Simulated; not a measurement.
# F6In2, a composed functional: a self-consistent calculation at fixed positions

Program: an electronic-structure code (development build), plane waves with its own PAW datasets. The cell is strained, with displaced atoms. It was generated, and needn't be a real material.

## Input

Lengths are in Å, energies in eV and positions fractional. Keys for the starting density, mixing and convergence are left out.

```yaml
crystal:
  lattice:
    - [1.376805, -4.36086, 0.01119]
    - [0.00935, 2.416163, -3.780136]
    - [6.283758, 4.435508, 0.016805]
  atoms:
    - { symbol: F, position: [0.813771, 0.749367, 0.747241] }
    - { symbol: F, position: [0.236438, 0.301383, 0.746949] }
    - { symbol: F, position: [0.662847, 0.159949, 0.768368] }
    - { symbol: F, position: [0.179095, 0.220526, 0.248922] }
    - { symbol: F, position: [0.763526, 0.678846, 0.244932] }
    - { symbol: F, position: [0.352177, 0.862341, 0.253467] }
    - { symbol: In, position: [0.001095, 0.01497, 0.992779] }
    - { symbol: In, position: [0.494457, 0.479497, 0.511796] }
kpoints:
  mp_grid: { grid: [3, 3, 2], shift: [0, 0, 0] }
magnetization:
  spin_polarized: false
scf:
  occupations: { method: fermi_dirac, width: 0.1009 }
hamiltonian:
  pseudopotentials: { kind: paw }
  xc: { preset: r2scan0, exx: 0.295 }
basis:
  ecutwfc: 500
```

## Result

The hybrid ran on the mesh above. Its free energy and density were then corrected to a 5×5×3 mesh, by adding the change that an r2SCAN run showed between the two meshes.

- Free energy: -16075.3301 eV per cell, -2009.4163 eV per atom (its zero depends on the PAW datasets)
- Valence electrons: 68
- k-points at the start of the run: 10
- Spin: not polarised

Electrons near each atom are the smooth valence density's integral over a sphere (radii in Å: F 0.96, In 1.40). The spheres may overlap, only waves up to 11 Å⁻¹ are summed, and the values aren't ionic charges.

| Atom | Electrons |
|---|---|
| F 1 | 6.75 |
| F 2 | 6.77 |
| F 3 | 6.76 |
| F 4 | 6.73 |
| F 5 | 6.72 |
| F 6 | 6.71 |
| In 7 | 11.04 |
| In 8 | 10.90 |

Long-wave Fourier components of the smooth valence density, as its integral over the cell times exp(-iG·r), in electrons:

| h k l | d, Å | Re | Im |
|---|---|---|---|
| 0 0 1 | 7.196 | 0.70 | 1.19 |
| 1 -1 -1 | 3.885 | 1.47 | 0.35 |
| 1 0 0 | 3.858 | -0.81 | 0.12 |
| 0 1 0 | 3.777 | 3.78 | -2.58 |
| 1 -1 0 | 3.688 | 27.1 | -1.77 |
| 1 0 -1 | 3.682 | 25.7 | 1.11 |
| 0 1 1 | 3.638 | 26.0 | -1.63 |
| 0 0 2 | 3.598 | -19.9 | 0.25 |
| 1 -1 -2 | 3.201 | 6.04 | 4.42 |
| 1 0 1 | 3.175 | 6.74 | 1.08 |
| 0 1 -1 | 3.112 | 7.01 | 0.98 |
| 1 0 -2 | 2.900 | 1.33 | -1.36 |
| 1 -1 1 | 2.893 | -2.27 | 2.20 |
| 0 1 2 | 2.891 | -2.09 | 1.67 |

This state isn't known to be the ground state.
